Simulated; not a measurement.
# Na5As2S6, a composed functional: a self-consistent calculation at fixed positions

Program: an electronic-structure code (development build), plane waves with its own PAW datasets. The cell is a crystal's, with a point defect. It was generated, and needn't be a real material.

## Input

Lengths are in Å, energies in eV and positions fractional. Keys for the starting density, mixing and convergence are left out.

```yaml
crystal:
  lattice:
    - [5.347694, 3.015785, 2.934881]
    - [-5.372094, 3.126661, 2.861505]
    - [0.083821, -6.142581, 2.898327]
  atoms:
    - { symbol: Na, position: [0.457401, 0.265085, 0.921149] }
    - { symbol: Na, position: [0.931031, 0.472452, 0.269216] }
    - { symbol: Na, position: [0.262373, 0.923078, 0.46609] }
    - { symbol: Na, position: [0.765491, 0.961176, 0.420362] }
    - { symbol: Na, position: [0.962904, 0.419615, 0.765148] }
    - { symbol: As, position: [0.000771, 0.001222, 0.993347] }
    - { symbol: As, position: [0.490155, 0.496045, 0.496806] }
    - { symbol: S, position: [0.590512, 0.254549, 0.276519] }
    - { symbol: S, position: [0.279378, 0.590541, 0.256816] }
    - { symbol: S, position: [0.259933, 0.282035, 0.591195] }
    - { symbol: S, position: [0.790366, 0.75512, 0.083911] }
    - { symbol: S, position: [0.756579, 0.087868, 0.776166] }
    - { symbol: S, position: [0.087844, 0.784683, 0.753834] }
kpoints:
  mp_grid: { grid: [3, 3, 3], shift: [0.0, 0.5, 0.0] }
magnetization:
  spin_polarized: false
scf:
  occupations: { method: fermi_dirac, width: 0.027 }
  lower_state_search: "off"
hamiltonian:
  pseudopotentials: { kind: paw }
  xc: { exchange: { rpbe: 0.82, b88: 0.18 }, correlation: lda }
basis:
  ecutwfc: 420
```

## Result

- Free energy: -22843.5356 eV per cell, -1757.1950 eV per atom (its zero depends on the PAW datasets)
- Energy extrapolated to zero smearing: -22843.5232 eV per cell
- Valence electrons: 111
- k-points at the start of the run: 14
- Spin: not polarised

Electrons near each atom are the smooth valence density's integral over a sphere (radii in Å: Na 1.40, As 1.40, S 1.32). The spheres may overlap, only waves up to 11 Å⁻¹ are summed, and the values aren't ionic charges.

| Atom | Electrons |
|---|---|
| Na 1 | 8.48 |
| Na 2 | 8.53 |
| Na 3 | 8.53 |
| Na 4 | 8.50 |
| Na 5 | 8.48 |
| As 6 | 14.23 |
| As 7 | 14.19 |
| S 8 | 5.45 |
| S 9 | 5.45 |
| S 10 | 5.53 |
| S 11 | 5.40 |
| S 12 | 5.48 |
| S 13 | 5.44 |

Long-wave Fourier components of the smooth valence density, as its integral over the cell times exp(-iG·r), in electrons:

| h k l | d, Å | Re | Im |
|---|---|---|---|
| 1 0 0 | 6.351 | 7.87 | 2.22 |
| 0 1 0 | 6.329 | -0.63 | -8.03 |
| 0 0 1 | 6.322 | -8.09 | -1.22 |
| 0 1 -1 | 5.377 | 5.06 | -8.43 |
| 1 -1 0 | 5.359 | 12.8 | -6.37 |
| 1 0 -1 | 5.282 | 15.6 | 2.13 |
| 1 -1 1 | 4.138 | 5.52 | -4.73 |
| 1 1 -1 | 4.071 | -2.36 | 5.48 |
| 1 -1 -1 | 4.040 | 2.89 | -7.95 |
| 1 0 1 | 3.960 | 22.9 | 10.6 |
| 1 1 0 | 3.932 | 14.2 | 13.4 |
| 0 1 1 | 3.911 | 19.2 | -1.24 |
| 0 2 -1 | 3.260 | -12.2 | 0.42 |
| 0 1 -2 | 3.257 | 15.6 | -2.14 |

This state isn't known to be the ground state.
